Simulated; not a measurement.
# YFe2P2, PBE: a self-consistent calculation at fixed positions

Program: an electronic-structure code (development build), plane waves with its own PAW datasets. The cell is a known structure type with other elements put in, at an estimated volume. It was generated, and needn't be a real material.

## Input

Lengths are in Å, energies in eV and positions fractional. Keys for the starting density, mixing and convergence are left out.

```yaml
crystal:
  lattice:
    - [-2.659221, 2.630238, 0.0]
    - [0.0, 2.630238, 5.861843]
    - [2.659221, 2.630238, 0.0]
  atoms:
    - { symbol: "Y", position: [0.0, 0.0, 0.0] }
    - { symbol: Fe, position: [0.75, 0.5, 0.25] }
    - { symbol: Fe, position: [0.25, 0.5, 0.75] }
    - { symbol: P, position: [0.6388, 0.7224, 0.6388] }
    - { symbol: P, position: [0.3612, 0.2776, 0.3612] }
kpoints:
  mp_grid: { grid: [5, 3, 5], shift: [0.0, 0.5, 0.0] }
magnetization:
  spin_polarized: false
scf:
  occupations: { method: cold, width: 0.0181 }
  lower_state_search: "off"
hamiltonian:
  pseudopotentials: { kind: paw }
  xc: pbe
basis:
  ecutwfc: 420
```

## Result

- Free energy: -14325.1497 eV per cell, -2865.0299 eV per atom (its zero depends on the PAW datasets)
- Energy extrapolated to zero smearing: -14325.1496 eV per cell
- Valence electrons: 53
- k-points at the start of the run: 24
- Spin: not polarised

Electrons near each atom are the smooth valence density's integral over a sphere (radii in Å: Y 1.40, Fe 1.40, P 1.39). The spheres may overlap, only waves up to 11 Å⁻¹ are summed, and the values aren't ionic charges.

| Atom | Electrons |
|---|---|
| Y 1 | 8.75 |
| Fe 2 | 16.19 |
| Fe 3 | 16.19 |
| P 4 | 4.94 |
| P 5 | 4.94 |

Long-wave Fourier components of the smooth valence density, as the integral over the cell of the density times exp(-iG·r), in electrons:

| h k l | d, Å | Re | Im |
|---|---|---|---|
| 0 1 0 | 5.862 | -21.8 | 0.00 |
| 0 0 1 | 3.563 | 3.08 | 0.00 |
| 0 1 1 | 3.563 | 3.08 | 0.00 |
| 1 0 0 | 3.563 | 3.08 | 0.00 |
| 1 1 0 | 3.563 | 3.08 | 0.00 |
| 0 2 0 | 2.931 | 24.5 | 0.00 |
| 0 1 -1 | 2.702 | 6.93 | 0.00 |
| 0 2 1 | 2.702 | 6.93 | 0.00 |
| 1 2 0 | 2.702 | 6.93 | 0.00 |
| 1 -1 0 | 2.702 | 6.93 | 0.00 |
| 1 0 -1 | 2.659 | -14.2 | 0.00 |
| 1 1 1 | 2.630 | -14.2 | 0.00 |
| 1 1 -1 | 2.422 | 23.4 | 0.00 |
| 1 -1 -1 | 2.422 | 23.4 | 0.00 |

This state isn't known to be the ground state. Spin polarisation was switched off, and a magnetic state may lie much lower.
